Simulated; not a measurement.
# CrMnF5, PBEsol with spin-orbit coupling: a self-consistent calculation at fixed positions

Program: an electronic-structure code (development build), plane waves with its own PAW datasets. The cell is a known structure type with other elements put in, at an estimated volume. It was generated, and needn't be a real material.

## Input

Lengths are in Å, energies in eV and positions fractional. Keys for the starting density, mixing and convergence are left out.

```yaml
crystal:
  lattice:
    - [0.0, 0.0, 3.50967629]
    - [3.59982075, -3.03270504, 1.75483814]
    - [3.59982075, 3.03270504, -1.75483814]
  atoms:
    - { symbol: Cr, position: [0.0, 0.0, 0.0], spin: 3, spin_axis: [-0.68044, 0.47203, -0.56053] }
    - { symbol: Mn, position: [0.0, 0.5, 0.5], spin: 4.5, spin_axis: [-0.68044, 0.47203, -0.56053] }
    - { symbol: F, position: [0.0, 0.74, 0.74] }
    - { symbol: F, position: [0.0, 0.26, 0.26] }
    - { symbol: F, position: [0.5, 0.5, 0.5] }
    - { symbol: F, position: [0.71, 0.79, 0.21] }
    - { symbol: F, position: [0.29, 0.21, 0.79] }
kpoints:
  mp_grid: { grid: [6, 4, 4], shift: [0.0, 0.5, 0.5] }
magnetization:
  noncollinear: true
  spin_orbit: true
scf:
  occupations: { method: fermi_dirac, width: 0.0601 }
hamiltonian:
  pseudopotentials: { kind: paw_fr }
  xc: pbesol
basis:
  ecutwfc: 420
```

## Result

- Free energy: -11220.4827 eV per cell, -1602.9261 eV per atom (its zero depends on the PAW datasets)
- Energy extrapolated to zero smearing: -11220.4616 eV per cell
- Valence electrons: 64
- k-points at the start of the run: 48
- Spin: spinor wavefunctions
- Total spin moment of the cell: about (0.0, -0.1, -1.6) μB

Electrons near each atom are the smooth valence density's integral over a sphere (radii in Å: Cr 1.40, Mn 1.40, F 0.96). The spheres may overlap, only waves up to 11 Å⁻¹ are summed, and the values aren't ionic charges. The spin moments are the program's own, under a smooth weight round each atom that overlaps its neighbours', so an atom can show some of a neighbour's spin and they needn't add up to the total.

| Atom | Electrons | Spin moment (x, y, z), μB |
|---|---|---|
| Cr 1 | 13.62 | 0.07, -0.20, -3.29 |
| Mn 2 | 17.90 | -0.03, 0.12, 1.91 |
| F 3 | 6.84 | 0.00, 0.00, 0.00 |
| F 4 | 6.84 | 0.00, 0.00, 0.00 |
| F 5 | 6.88 | -0.01, 0.03, 0.41 |
| F 6 | 6.79 | 0.00, 0.00, 0.01 |
| F 7 | 6.79 | 0.00, 0.00, 0.01 |

Long-wave Fourier components of the smooth valence density, as its integral over the cell times exp(-iG·r), in electrons:

| h k l | d, Å | Re | Im |
|---|---|---|---|
| 0 0 1 | 4.639 | -4.97 | 0.00 |
| 0 1 0 | 4.639 | -4.97 | 0.00 |
| 0 1 1 | 3.600 | 27.5 | 0.00 |
| 1 0 -1 | 3.155 | -7.18 | 0.00 |
| 1 1 0 | 3.155 | -7.18 | 0.00 |
| 1 0 0 | 3.038 | 22.5 | 0.00 |
| 1 1 -1 | 3.038 | 22.5 | 0.00 |
| 0 1 -1 | 3.033 | 26.6 | 0.00 |
| 1 1 1 | 2.322 | 0.43 | 0.00 |
| 1 -1 -1 | 2.322 | 0.43 | 0.00 |
| 1 0 -2 | 2.322 | 0.43 | 0.00 |
| 1 2 0 | 2.322 | 0.43 | 0.00 |
| 0 0 2 | 2.319 | 3.84 | 0.00 |
| 0 2 0 | 2.319 | 3.84 | 0.00 |

This state isn't known to be the ground state.
